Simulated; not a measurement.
# B2O6V2, PBE: a self-consistent calculation at fixed positions

Program: an electronic-structure code (development build), plane waves with its own PAW datasets. The cell matches entry 2310095 of the Crystallography Open Database, at 1.020 times its volume per atom.

## Input

Lengths are in Å, energies in eV and positions fractional. Keys for the starting density, mixing and convergence are left out.

```yaml
crystal:
  lattice:
    - [2.30123, 3.985844, 0.0]
    - [-2.30123, 3.985844, 0.0]
    - [0.0, -2.657229, 4.804081]
  atoms:
    - { symbol: B, position: [0.25, 0.25, 0.75] }
    - { symbol: B, position: [0.75, 0.75, 0.25] }
    - { symbol: O, position: [0.95, 0.25, 0.75] }
    - { symbol: O, position: [0.55, 0.95, 0.75] }
    - { symbol: O, position: [0.25, 0.55, 0.75] }
    - { symbol: O, position: [0.05, 0.75, 0.25] }
    - { symbol: O, position: [0.45, 0.05, 0.25] }
    - { symbol: O, position: [0.75, 0.45, 0.25] }
    - { symbol: V, position: [0.0, 0.0, 0.0] }
    - { symbol: V, position: [0.5, 0.5, 0.5] }
kpoints:
  mp_grid: { grid: [5, 5, 4], shift: [0.0, 0.0, 0.5] }
magnetization:
  spin_polarized: false
scf:
  occupations: { method: fermi_dirac }
  lower_state_search: "off"
hamiltonian:
  pseudopotentials: { kind: paw }
  xc: pbe
basis:
  ecutwfc: 420
```

## Result

- Free energy: -9548.0306 eV per cell, -954.8031 eV per atom (its zero depends on the PAW datasets)
- Energy extrapolated to zero smearing: -9547.8237 eV per cell
- Valence electrons: 68
- k-points at the start of the run: 30
- Spin: not polarised

Electrons near each atom are the smooth valence density's integral over a sphere (radii in Å: B 1.15, O 0.95, V 1.40). The spheres may overlap, only waves up to 11 Å⁻¹ are summed, and the values aren't ionic charges.

| Atom | Electrons |
|---|---|
| B 1 | 5.27 |
| B 2 | 5.27 |
| O 3 | 5.91 |
| O 4 | 5.91 |
| O 5 | 5.91 |
| O 6 | 5.91 |
| O 7 | 5.91 |
| O 8 | 5.91 |
| V 9 | 12.74 |
| V 10 | 12.74 |

Long-wave Fourier components of the smooth valence density, as its integral over the cell times exp(-iG·r), in electrons:

| h k l | d, Å | Re | Im |
|---|---|---|---|
| 1 0 -1 | 3.488 | 11.5 | 0.00 |
| 0 1 -1 | 3.488 | 11.5 | 0.00 |
| 1 1 0 | 3.488 | 11.5 | 0.00 |
| 0 1 1 | 2.673 | 20.3 | 0.00 |
| 1 0 1 | 2.673 | 20.3 | 0.00 |
| 1 1 -2 | 2.673 | 20.3 | 0.00 |
| 0 0 2 | 2.402 | -10.4 | 0.00 |
| 1 -1 0 | 2.301 | 4.30 | 0.00 |
| 2 1 -1 | 2.301 | 4.30 | 0.00 |
| 1 2 -1 | 2.301 | 4.30 | 0.00 |
| 1 -1 1 | 2.075 | -16.0 | 0.00 |
| 1 -1 -1 | 2.075 | 16.0 | 0.00 |
| 2 1 0 | 2.075 | 16.0 | 0.00 |
| 2 1 -2 | 2.075 | -16.0 | 0.00 |

This state isn't known to be the ground state.
